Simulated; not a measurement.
# SeNOH, a composed functional: a self-consistent calculation at fixed positions

Program: an electronic-structure code (development build), plane waves with its own PAW datasets. The system is an isolated atom, molecule or cluster in a periodic box.

## Input

Lengths are in Å, energies in eV and positions fractional. Keys for the starting density, mixing and convergence are left out.

```yaml
crystal:
  lattice:
    - [12.630761, 0.0, 0.0]
    - [0.0, 11.516014, 0.0]
    - [0.0, 0.0, 11.244387]
  atoms:
    - { symbol: Se, position: [0.607129409, 0.430900342, 0.517656003] }
    - { symbol: "N", position: [0.487596974, 0.483756269, 0.441309472] }
    - { symbol: O, position: [0.431863763, 0.569099658, 0.506086045] }
    - { symbol: H, position: [0.392870591, 0.542744334, 0.558690528] }
kpoints:
  mp_grid: { grid: [1, 1, 1], shift: [0.0, 0.0, 0.0] }
magnetization:
  spin_polarized: false
scf:
  occupations: { method: gaussian, width: 0.1179 }
  lower_state_search: "off"
hamiltonian:
  pseudopotentials: { kind: paw }
  xc:
    exchange: { pbe: { weight: 1.0, kappa: 1.128, mu: 0.151 } }
    correlation: { pbe: { weight: 1.0, beta: 0.0516 } }
basis:
  ecutwfc: 420
```

## Result

- Free energy: -6393.8117 eV per cell, -1598.4529 eV per atom (its zero depends on the PAW datasets)
- Energy extrapolated to zero smearing: -6393.8117 eV per cell
- Valence electrons: 28
- k-points at the start of the run: 1
- Spin: not polarised

Electrons near each atom are the smooth valence density's integral over a sphere (radii in Å: Se 1.40, N 1.02, O 0.95, H 0.66). The spheres may overlap, only waves up to 11 Å⁻¹ are summed, and the values aren't ionic charges.

| Atom | Electrons |
|---|---|
| Se 1 | 15.02 |
| N 2 | 4.87 |
| O 3 | 6.06 |
| H 4 | 1.48 |

Long-wave Fourier components of the smooth valence density, as its integral over the cell times exp(-iG·r), in electrons:

| h k l | d, Å | Re | Im |
|---|---|---|---|
| 1 0 0 | 12.631 | -23.2 | 6.33 |
| 0 1 0 | 11.516 | -25.1 | -4.24 |
| 0 0 1 | 11.244 | -26.6 | 0.37 |
| 1 1 0 | 8.510 | 25.9 | -2.48 |
| 1 -1 0 | 8.510 | 15.8 | -8.50 |
| 1 0 1 | 8.399 | 21.1 | -6.04 |
| 1 0 -1 | 8.399 | 23.0 | -6.11 |
| 0 1 1 | 8.045 | 24.1 | 3.80 |
| 0 1 -1 | 8.045 | 23.5 | 4.24 |
| 1 1 1 | 6.786 | -24.0 | 2.77 |
| 1 1 -1 | 6.786 | -25.4 | 2.12 |
| 1 -1 1 | 6.786 | -13.8 | 7.52 |
| 1 -1 -1 | 6.786 | -15.9 | 8.74 |
| 2 0 0 | 6.315 | 11.7 | -8.39 |

This state isn't known to be the ground state.
